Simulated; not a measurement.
# OsMgSr2O6, r2SCAN +U with spin-orbit coupling: a self-consistent calculation at fixed positions

Program: an electronic-structure code (development build), plane waves with its own PAW datasets. The cell is a known structure type with other elements put in, at an estimated volume. It was generated, and needn't be a real material.

## Input

Lengths are in Å, energies in eV and positions fractional. Keys for the starting density, mixing and convergence are left out.

```yaml
crystal:
  lattice:
    - [0.0, 4.00118182, 4.00118182]
    - [4.00118182, 0.0, 4.00118182]
    - [4.00118182, 4.00118182, 0.0]
  atoms:
    - { symbol: Os, position: [0.0, 0.0, 0.0] }
    - { symbol: Mg, position: [0.5, 0.5, 0.5] }
    - { symbol: Sr, position: [0.25, 0.25, 0.25] }
    - { symbol: Sr, position: [0.75, 0.75, 0.75] }
    - { symbol: O, position: [0.762422466, 0.237577534, 0.237577534] }
    - { symbol: O, position: [0.237577534, 0.762422466, 0.762422466] }
    - { symbol: O, position: [0.237577534, 0.762422466, 0.237577534] }
    - { symbol: O, position: [0.762422466, 0.237577534, 0.762422466] }
    - { symbol: O, position: [0.237577534, 0.237577534, 0.762422466] }
    - { symbol: O, position: [0.762422466, 0.762422466, 0.237577534] }
kpoints:
  mp_grid: { grid: [4, 4, 4], shift: [0.0, 0.0, 0.0] }
magnetization:
  noncollinear: true
  spin_orbit: true
scf:
  occupations: { method: fermi_dirac, width: 0.026 }
hamiltonian:
  pseudopotentials: { kind: paw_fr }
  xc: r2scan
  hubbard:
    projectors: all-electron-ortho-atomic
    sites: [{ species: Os, l: d, u: 4.47, j: 0.73 }]
    double_counting: amf
basis:
  ecutwfc: 500
```

## Result

- Free energy: -23821.3957 eV per cell, -2382.1396 eV per atom (its zero depends on the PAW datasets)
- Energy extrapolated to zero smearing: -23821.3949 eV per cell
- Valence electrons: 82
- k-points at the start of the run: 36 (the crystal's symmetry wasn't imposed)
- Spin: spinor wavefunctions, with every site's spin moment under 0.01 μB

Electrons near each atom are the smooth valence density's integral over a sphere (radii in Å: Os 1.40, Mg 1.40, Sr 1.40, O 0.95). The spheres may overlap, only waves up to 11 Å⁻¹ are summed, and the values aren't ionic charges.

| Atom | Electrons |
|---|---|
| Os 1 | 15.98 |
| Mg 2 | 9.53 |
| Sr 3 | 7.98 |
| Sr 4 | 7.98 |
| O 5 | 5.77 |
| O 6 | 5.77 |
| O 7 | 5.77 |
| O 8 | 5.77 |
| O 9 | 5.77 |
| O 10 | 5.77 |

Eigenvalues of the Hubbard occupation matrices (spin and orbital together):

- Os 1 5d: 0.41 0.41 0.43 0.43 0.45 0.45 0.56 0.56 0.95 0.95

Long-wave Fourier components of the smooth valence density, as its integral over the cell times exp(-iG·r), in electrons:

| h k l | d, Å | Re | Im |
|---|---|---|---|
| 0 0 1 | 4.620 | 6.23 | 0.00 |
| 0 1 0 | 4.620 | 6.23 | 0.00 |
| 1 0 0 | 4.620 | 6.23 | 0.00 |
| 1 1 1 | 4.620 | 6.23 | 0.00 |
| 0 1 1 | 4.001 | 17.3 | 0.00 |
| 1 0 1 | 4.001 | 17.3 | 0.00 |
| 1 1 0 | 4.001 | 17.3 | 0.00 |
| 0 1 -1 | 2.829 | 15.3 | 0.00 |
| 1 0 -1 | 2.829 | 15.3 | 0.00 |
| 1 1 2 | 2.829 | 15.2 | 0.00 |
| 1 -1 0 | 2.829 | 15.3 | 0.00 |
| 1 2 1 | 2.829 | 15.2 | 0.00 |
| 2 1 1 | 2.829 | 15.2 | 0.00 |
| 0 1 2 | 2.413 | -0.14 | 0.00 |

A later search on this cell and these settings reached a state 49 meV per atom lower, so the state above isn't the ground state.
